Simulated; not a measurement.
# Ba2Mg8Ge6, PBE: a self-consistent calculation at fixed positions

Program: an electronic-structure code (development build), plane waves with its own PAW datasets. The cell is strained, with displaced atoms. It was generated, and needn't be a real material.

## Input

Lengths are in Å, energies in eV and positions fractional. Keys for the starting density, mixing and convergence are left out.

```yaml
crystal:
  lattice:
    - [9.45152, -0.091437, -0.08713]
    - [-0.045718, 4.623453, -0.071825]
    - [-0.082232, -0.135573, 8.630895]
  atoms:
    - { symbol: Ba, position: [0.019927, 0.03919, 0.000679] }
    - { symbol: Ba, position: [0.505961, 0.983882, 0.010306] }
    - { symbol: Mg, position: [0.990269, 0.513967, 0.326815] }
    - { symbol: Mg, position: [0.492886, 0.513115, 0.318079] }
    - { symbol: Mg, position: [0.24687, 0.963907, 0.317221] }
    - { symbol: Mg, position: [0.753376, 0.966217, 0.306382] }
    - { symbol: Mg, position: [0.990894, 0.539891, 0.687583] }
    - { symbol: Mg, position: [0.510029, 0.546751, 0.701729] }
    - { symbol: Mg, position: [0.252379, 0.989899, 0.682193] }
    - { symbol: Mg, position: [0.73995, 0.994872, 0.675306] }
    - { symbol: Ge, position: [0.010313, 0.999019, 0.496863] }
    - { symbol: Ge, position: [0.517142, 0.026787, 0.487221] }
    - { symbol: Ge, position: [0.24552, 0.471969, 0.162318] }
    - { symbol: Ge, position: [0.750797, 0.506785, 0.152377] }
    - { symbol: Ge, position: [0.235326, 0.467969, 0.842432] }
    - { symbol: Ge, position: [0.753385, 0.496153, 0.845011] }
kpoints:
  mp_grid: { grid: [2, 4, 2], shift: [0.5, 0.0, 0.0] }
magnetization:
  spin_polarized: false
scf:
  occupations: { method: fermi_dirac }
  lower_state_search: "off"
hamiltonian:
  pseudopotentials: { kind: paw }
  xc: pbe
basis:
  ecutwfc: 420
```

## Result

- Free energy: -53064.8739 eV per cell, -3316.5546 eV per atom (its zero depends on the PAW datasets)
- Energy extrapolated to zero smearing: -53064.8332 eV per cell
- Valence electrons: 184
- k-points at the start of the run: 8
- Spin: not polarised

Electrons near each atom are the smooth valence density's integral over a sphere (radii in Å: Ba 1.40, Mg 1.40, Ge 1.40). The spheres may overlap, only waves up to 11 Å⁻¹ are summed, and the values aren't ionic charges.

| Atom | Electrons |
|---|---|
| Ba 1 | 7.44 |
| Ba 2 | 7.39 |
| Mg 3 | 8.99 |
| Mg 4 | 8.98 |
| Mg 5 | 9.00 |
| Mg 6 | 9.02 |
| Mg 7 | 8.99 |
| Mg 8 | 8.93 |
| Mg 9 | 8.97 |
| Mg 10 | 8.98 |
| Ge 11 | 13.00 |
| Ge 12 | 12.98 |
| Ge 13 | 13.00 |
| Ge 14 | 13.01 |
| Ge 15 | 12.97 |
| Ge 16 | 13.01 |

Long-wave Fourier components of the smooth valence density, as the integral over the cell of the density times exp(-iG·r), in electrons:

| h k l | d, Å | Re | Im |
|---|---|---|---|
| 1 0 0 | 9.449 | 1.60 | 1.14 |
| 0 0 1 | 8.627 | -10.0 | -1.70 |
| 1 0 -1 | 6.433 | 0.63 | -1.65 |
| 1 0 1 | 6.311 | -0.85 | 0.50 |
| 2 0 0 | 4.724 | -12.0 | -7.46 |
| 0 1 0 | 4.621 | -11.2 | 3.34 |
| 0 0 2 | 4.313 | -28.2 | 2.81 |
| 1 -1 0 | 4.184 | 2.39 | -1.05 |
| 2 0 -1 | 4.178 | -39.3 | 0.79 |
| 0 1 -1 | 4.128 | -37.8 | -3.26 |
| 1 1 0 | 4.119 | -6.34 | -1.84 |
| 2 0 1 | 4.111 | -33.2 | 0.40 |
| 0 1 1 | 4.021 | -36.8 | -6.32 |
| 1 0 -2 | 3.953 | -0.64 | 0.32 |

This state isn't known to be the ground state.
